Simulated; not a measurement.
# Re3NdBi2, PBE: a self-consistent calculation at fixed positions

Program: an electronic-structure code (development build), plane waves with its own PAW datasets. The cell is a known structure type with other elements put in, then strained and with its atoms displaced. It was generated, and needn't be a real material.

## Input

Lengths are in Å, energies in eV and positions fractional. Keys for the starting density, mixing and convergence are left out.

```yaml
crystal:
  lattice:
    - [2.428427, 4.230688, 0.008799]
    - [-2.40473, 4.217006, -0.035596]
    - [0.070715, -0.024643, 7.607296]
  atoms:
    - { symbol: Re, position: [0.309221, 0.315731, 0.629907] }
    - { symbol: Re, position: [0.678572, 0.664667, 0.348029] }
    - { symbol: Re, position: [0.011581, 0.011861, 0.490625] }
    - { symbol: Nd, position: [0.025433, 0.972083, 0.996057] }
    - { symbol: Bi, position: [0.307994, 0.361295, 0.2473] }
    - { symbol: Bi, position: [0.65228, 0.673366, 0.75098] }
kpoints:
  mp_grid: { grid: [4, 4, 3], shift: [0.5, 0.5, 0.5] }
magnetization:
  spin_polarized: false
scf:
  occupations: { method: fermi_dirac }
  lower_state_search: "off"
hamiltonian:
  pseudopotentials: { kind: paw }
  xc: pbe
basis:
  ecutwfc: 420
```

## Result

- Free energy: -64721.6195 eV per cell, -10786.9366 eV per atom (its zero depends on the PAW datasets)
- Energy extrapolated to zero smearing: -64721.1986 eV per cell
- Valence electrons: 89
- k-points at the start of the run: 24
- Spin: not polarised

Electrons near each atom are the smooth valence density's integral over a sphere (radii in Å: Re 1.40, Nd 1.40, Bi 1.40). The spheres may overlap, only waves up to 11 Å⁻¹ are summed, and the values aren't ionic charges.

| Atom | Electrons |
|---|---|
| Re 1 | 13.33 |
| Re 2 | 13.31 |
| Re 3 | 13.18 |
| Nd 4 | 11.45 |
| Bi 5 | 12.94 |
| Bi 6 | 12.89 |

Long-wave Fourier components of the smooth valence density, as its integral over the cell times exp(-iG·r), in electrons:

| h k l | d, Å | Re | Im |
|---|---|---|---|
| 0 0 1 | 7.606 | -18.2 | -1.69 |
| 1 1 0 | 4.224 | -3.83 | -3.02 |
| 1 0 0 | 4.205 | 1.32 | -3.81 |
| 0 1 0 | 4.184 | -1.78 | 1.45 |
| 0 0 2 | 3.803 | -5.31 | 0.81 |
| 1 1 -1 | 3.703 | 1.37 | 2.42 |
| 1 0 1 | 3.700 | 0.37 | -1.11 |
| 0 1 -1 | 3.696 | 5.91 | 0.84 |
| 1 1 1 | 3.683 | 11.1 | 0.88 |
| 1 0 -1 | 3.660 | 5.60 | 2.05 |
| 0 1 1 | 3.637 | 1.37 | 5.96 |
| 0 1 -2 | 2.842 | 36.7 | -2.83 |
| 1 0 2 | 2.839 | 7.83 | -1.70 |
| 1 1 -2 | 2.835 | 10.4 | -1.87 |

This state isn't known to be the ground state.
